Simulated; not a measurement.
# V2F6, RPBE +U: a self-consistent calculation at fixed positions

Program: an electronic-structure code (development build), plane waves with its own PAW datasets. The cell is a known structure type with other elements put in, at an estimated volume. It was generated, and needn't be a real material.

## Input

Lengths are in Å, energies in eV and positions fractional. Keys for the starting density, mixing and convergence are left out.

```yaml
crystal:
  lattice:
    - [0.0, -2.766832, 4.063154]
    - [2.257276, -1.600009, -4.063154]
    - [3.095322, 1.600009, 4.063154]
  atoms:
    - { symbol: V, position: [0.0, 0.0, 0.0] }
    - { symbol: V, position: [0.5, 0.5, 0.5] }
    - { symbol: F, position: [0.4, 0.9, 0.75] }
    - { symbol: F, position: [0.1, 0.25, 0.75] }
    - { symbol: F, position: [0.75, 0.6, 0.75] }
    - { symbol: F, position: [0.6, 0.1, 0.25] }
    - { symbol: F, position: [0.9, 0.75, 0.25] }
    - { symbol: F, position: [0.25, 0.4, 0.25] }
kpoints:
  mp_grid: { grid: [5, 5, 4], shift: [0.5, 0.5, 0.5] }
magnetization:
  spin_polarized: true
scf:
  occupations: { method: methfessel_paxton, width: 0.0262 }
hamiltonian:
  pseudopotentials: { kind: paw }
  xc: rpbe
  hubbard:
    projectors: all-electron-ortho-atomic
    sites: [{ species: V, l: d, u_eff: 5.28 }, { species: F, l: p, u_eff: 0.0 }]
    v: [{ species: [V, F], l: [d, p], v: 1.46, r_cut: 2.353 }]
basis:
  ecutwfc: 420
```

## Result

- Free energy: -10699.5030 eV per cell, -1337.4379 eV per atom (its zero depends on the PAW datasets)
- Energy extrapolated to zero smearing: -10699.5030 eV per cell
- Valence electrons: 68
- k-points at the start of the run: 50 (the crystal's symmetry wasn't imposed)
- Spin: collinear
- Total spin moment of the cell: about 4.0 μB

Electrons near each atom are the smooth valence density's integral over a sphere (radii in Å: V 1.40, F 0.96). The spheres may overlap, only waves up to 11 Å⁻¹ are summed, and the values aren't ionic charges. The spin moments are the program's own, from other spheres that don't overlap.

| Atom | Electrons | Spin moment, μB |
|---|---|---|
| V 1 | 12.66 | 1.56 |
| V 2 | 12.66 | 1.56 |
| F 3 | 6.77 | 0.00 |
| F 4 | 6.77 | 0.00 |
| F 5 | 6.77 | 0.00 |
| F 6 | 6.77 | 0.00 |
| F 7 | 6.77 | 0.00 |
| F 8 | 6.77 | 0.00 |

Long-wave Fourier components of the smooth valence density, as its integral over the cell times exp(-iG·r), in electrons:

| h k l | d, Å | Re | Im |
|---|---|---|---|
| 1 0 1 | 3.610 | 20.2 | 0.00 |
| 1 -1 0 | 3.610 | 20.2 | 0.00 |
| 0 1 -1 | 3.610 | 20.2 | 0.00 |
| 1 0 -1 | 2.658 | 13.3 | 0.00 |
| 0 1 1 | 2.658 | 13.3 | 0.00 |
| 1 -1 2 | 2.658 | 13.3 | 0.00 |
| 1 1 0 | 2.458 | -0.35 | 0.00 |
| 2 -1 1 | 2.458 | -0.35 | 0.00 |
| 1 -2 1 | 2.458 | -0.35 | 0.00 |
| 0 0 2 | 2.269 | -13.9 | 0.00 |
| 2 -1 0 | 2.161 | 22.2 | 0.00 |
| 1 1 -1 | 2.161 | -22.2 | 0.00 |
| 1 1 1 | 2.161 | 22.2 | 0.00 |
| 1 -2 0 | 2.161 | -22.2 | 0.00 |

This state isn't known to be the ground state.
